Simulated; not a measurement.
# Ni2Ag2O4, PBE: a self-consistent calculation at fixed positions

Program: an electronic-structure code (development build), plane waves with its own PAW datasets. The cell is strained, with displaced atoms. It was generated, and needn't be a real material.

## Input

Lengths are in Å, energies in eV and positions fractional. Keys for the starting density, mixing and convergence are left out.

```yaml
crystal:
  lattice:
    - [4.363301, 2.455752, 0.037864]
    - [-1.461733, 2.468395, -0.028843]
    - [1.523924, 0.789318, 6.214078]
  atoms:
    - { symbol: Ni, position: [0.990375, 0.53893, 0.487942], spin: 2, spin_axis: [0.23639, 0.12244, 0.96391] }
    - { symbol: Ni, position: [0.497387, 0.971107, 0.496282], spin: -2, spin_axis: [0.23639, 0.12244, 0.96391] }
    - { symbol: Ag, position: [0.027795, 0.053949, 0.957828] }
    - { symbol: Ag, position: [0.505077, 0.511192, 0.998032] }
    - { symbol: O, position: [0.406114, 0.524255, 0.342796] }
    - { symbol: O, position: [0.861284, 0.012896, 0.350789] }
    - { symbol: O, position: [0.121706, 0.993777, 0.642336] }
    - { symbol: O, position: [0.607647, 0.550586, 0.675356] }
kpoints:
  mp_grid: { grid: [4, 6, 3], shift: [0.0, 0.0, 0.5] }
magnetization:
  noncollinear: true
  spin_orbit: false
scf:
  occupations: { method: cold, width: 0.082 }
hamiltonian:
  pseudopotentials: { kind: paw }
  xc: pbe
basis:
  ecutwfc: 420
```

## Result

- Free energy: -29123.8271 eV per cell, -3640.4784 eV per atom (its zero depends on the PAW datasets)
- Energy extrapolated to zero smearing: -29123.8271 eV per cell
- Valence electrons: 98
- k-points at the start of the run: 38
- Spin: spinor wavefunctions
- Total spin moment of the cell: about (0.1, 0.1, 0.5) μB

Electrons near each atom are the smooth valence density's integral over a sphere (radii in Å: Ni 1.38, Ag 1.40, O 0.95). The spheres may overlap, only waves up to 11 Å⁻¹ are summed, and the values aren't ionic charges. The spin moments are the program's own, under a smooth weight round each atom that overlaps its neighbours', so an atom can show some of a neighbour's spin and they needn't add up to the total.

| Atom | Electrons | Spin moment (x, y, z), μB |
|---|---|---|
| Ni 1 | 18.57 | 0.19, 0.10, 0.77 |
| Ni 2 | 19.14 | -0.10, -0.05, -0.40 |
| Ag 3 | 18.19 | 0.00, 0.00, 0.00 |
| Ag 4 | 18.20 | 0.00, 0.00, 0.00 |
| O 5 | 5.71 | -0.01, 0.00, -0.02 |
| O 6 | 5.68 | 0.02, 0.01, 0.10 |
| O 7 | 5.74 | 0.02, 0.01, 0.07 |
| O 8 | 5.66 | 0.00, 0.00, 0.00 |

Long-wave Fourier components of the smooth valence density, as its integral over the cell times exp(-iG·r), in electrons:

| h k l | d, Å | Re | Im |
|---|---|---|---|
| 0 0 1 | 6.200 | -12.1 | 3.20 |
| 1 0 0 | 4.816 | -1.56 | -0.79 |
| 1 0 1 | 4.435 | 0.64 | 0.43 |
| 1 0 -1 | 3.382 | -2.04 | -5.25 |
| 0 0 2 | 3.100 | 44.4 | 9.95 |
| 1 0 2 | 3.007 | -0.79 | 4.42 |
| 0 1 0 | 2.868 | -0.27 | 4.20 |
| 0 1 -1 | 2.622 | -2.37 | -12.0 |
| 0 1 1 | 2.584 | -1.80 | -5.78 |
| 2 0 1 | 2.485 | 8.71 | -4.44 |
| 1 -1 0 | 2.481 | 8.92 | 2.11 |
| 1 1 0 | 2.447 | 6.96 | -7.79 |
| 1 -1 1 | 2.440 | 45.0 | 7.89 |
| 2 0 0 | 2.408 | 45.7 | -2.63 |

This state isn't known to be the ground state.
